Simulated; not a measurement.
# PtF, a composed functional: a self-consistent calculation at fixed positions

Program: an electronic-structure code (development build), plane waves with its own PAW datasets. The cell is a known structure type with other elements put in, at an estimated volume, with no exact symmetry. It was generated, and needn't be a real material.

## Input

Lengths are in Å, energies in eV and positions fractional. Keys for the starting density, mixing and convergence are left out.

```yaml
crystal:
  lattice:
    - [0.00076821, 2.27900009, 2.27260373]
    - [2.28713889, 0.00413536, 2.26923557]
    - [2.28819429, 2.27668835, 0.00307995]
  atoms:
    - { symbol: Pt, position: [0.047475, 0.95063, 0.007199] }
    - { symbol: F, position: [0.467151, 0.462773, 0.581472] }
kpoints:
  mp_grid: { grid: [7, 7, 7], shift: [0.5, 0.5, 0.0] }
magnetization:
  spin_polarized: false
scf:
  occupations: { method: fermi_dirac }
  lower_state_search: "off"
hamiltonian:
  pseudopotentials: { kind: paw }
  xc: { exchange: r2scan, correlation: pbe }
basis:
  ecutwfc: 500
```

## Result

- Free energy: -13340.3989 eV per cell, -6670.1995 eV per atom (its zero depends on the PAW datasets)
- Energy extrapolated to zero smearing: -13340.3647 eV per cell
- Valence electrons: 25
- k-points at the start of the run: 172
- Spin: not polarised

Electrons near each atom are the smooth valence density's integral over a sphere (radii in Å: Pt 1.40, F 0.96). The spheres may overlap, only waves up to 11 Å⁻¹ are summed, and the values aren't ionic charges.

| Atom | Electrons |
|---|---|
| Pt 1 | 16.88 |
| F 2 | 6.77 |

Long-wave Fourier components of the smooth valence density, as its integral over the cell times exp(-iG·r), in electrons:

| h k l | d, Å | Re | Im |
|---|---|---|---|
| 1 1 1 | 2.633 | 4.60 | 0.04 |
| 1 0 0 | 2.632 | 4.26 | -3.81 |
| 0 0 1 | 2.628 | 5.19 | 1.98 |
| 0 1 0 | 2.627 | 4.26 | 1.76 |
| 0 1 1 | 2.287 | 12.1 | 0.90 |
| 1 0 1 | 2.276 | 11.7 | -4.01 |
| 1 1 0 | 2.269 | 12.0 | 1.97 |
| 1 1 2 | 1.614 | 6.65 | -1.98 |
| 1 -1 0 | 1.613 | 6.40 | -2.45 |
| 1 0 -1 | 1.611 | 6.26 | 0.93 |
| 1 2 1 | 1.611 | 6.98 | 1.63 |
| 2 1 1 | 1.609 | 6.86 | -0.94 |
| 0 1 -1 | 1.605 | 6.02 | 3.44 |
| 1 2 2 | 1.378 | 0.35 | 1.37 |

This state isn't known to be the ground state.
